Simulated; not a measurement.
# S4Nb2Ca2, a composed functional: a self-consistent calculation at fixed positions

Program: an electronic-structure code (development build), plane waves with its own PAW datasets. The cell is a known structure type with other elements put in, at an estimated volume. It was generated, and needn't be a real material.

## Input

Lengths are in Å, energies in eV and positions fractional. Keys for the starting density, mixing and convergence are left out.

```yaml
crystal:
  lattice:
    - [1.70603435, 2.95493672, 0.0]
    - [-1.70603435, 2.95493672, 0.0]
    - [0.0, 0.0, 14.71872926]
  atoms:
    - { symbol: S, position: [0.3333, 0.3334, 0.142] }
    - { symbol: S, position: [0.6666, 0.6667, 0.642] }
    - { symbol: S, position: [0.3333, 0.3334, 0.358] }
    - { symbol: S, position: [0.6667, 0.6667, 0.858] }
    - { symbol: Nb, position: [0.0, 0.0, 0.25] }
    - { symbol: Nb, position: [0.0, 0.0, 0.75] }
    - { symbol: Ca, position: [0.0, 0.0, 0.0] }
    - { symbol: Ca, position: [0.0, 0.0, 0.5] }
kpoints:
  mp_grid: { grid: [6, 6, 2], shift: [0.0, 0.0, 0.5] }
magnetization:
  spin_polarized: false
scf:
  occupations: { method: fermi_dirac }
  lower_state_search: "off"
hamiltonian:
  pseudopotentials: { kind: paw }
  xc: { exchange: r2scan, correlation: pbe }
basis:
  ecutwfc: 500
```

## Result

- Free energy: -16405.0094 eV per cell, -2050.6262 eV per atom (its zero depends on the PAW datasets)
- Energy extrapolated to zero smearing: -16404.9182 eV per cell
- Valence electrons: 70
- k-points at the start of the run: 21
- Spin: not polarised

Electrons near each atom are the smooth valence density's integral over a sphere (radii in Å: S 1.32, Nb 1.40, Ca 1.40). The spheres may overlap, only waves up to 11 Å⁻¹ are summed, and the values aren't ionic charges.

| Atom | Electrons |
|---|---|
| S 1 | 5.58 |
| S 2 | 5.58 |
| S 3 | 5.58 |
| S 4 | 5.58 |
| Nb 5 | 11.34 |
| Nb 6 | 11.34 |
| Ca 7 | 8.58 |
| Ca 8 | 8.58 |

Long-wave Fourier components of the smooth valence density, as its integral over the cell times exp(-iG·r), in electrons:

| h k l | d, Å | Re | Im |
|---|---|---|---|
| 0 0 2 | 7.359 | -9.81 | 0.00 |
| 0 0 4 | 3.680 | 16.6 | 0.00 |
| 0 1 0 | 2.955 | 19.2 | 0.00 |
| 1 0 0 | 2.955 | 19.2 | 0.00 |
| 1 1 0 | 2.955 | 19.2 | 0.00 |
| 0 1 1 | 2.897 | -6.64 | 0.00 |
| 0 1 -1 | 2.897 | 6.64 | 0.00 |
| 1 0 1 | 2.897 | -6.64 | 0.00 |
| 1 0 -1 | 2.897 | 6.65 | 0.00 |
| 1 1 1 | 2.897 | 6.64 | 0.00 |
| 1 1 -1 | 2.897 | -6.65 | 0.00 |
| 0 1 2 | 2.742 | -0.75 | 0.00 |
| 0 1 -2 | 2.742 | -0.75 | 0.00 |
| 1 0 2 | 2.742 | -0.75 | 0.00 |

This state isn't known to be the ground state.
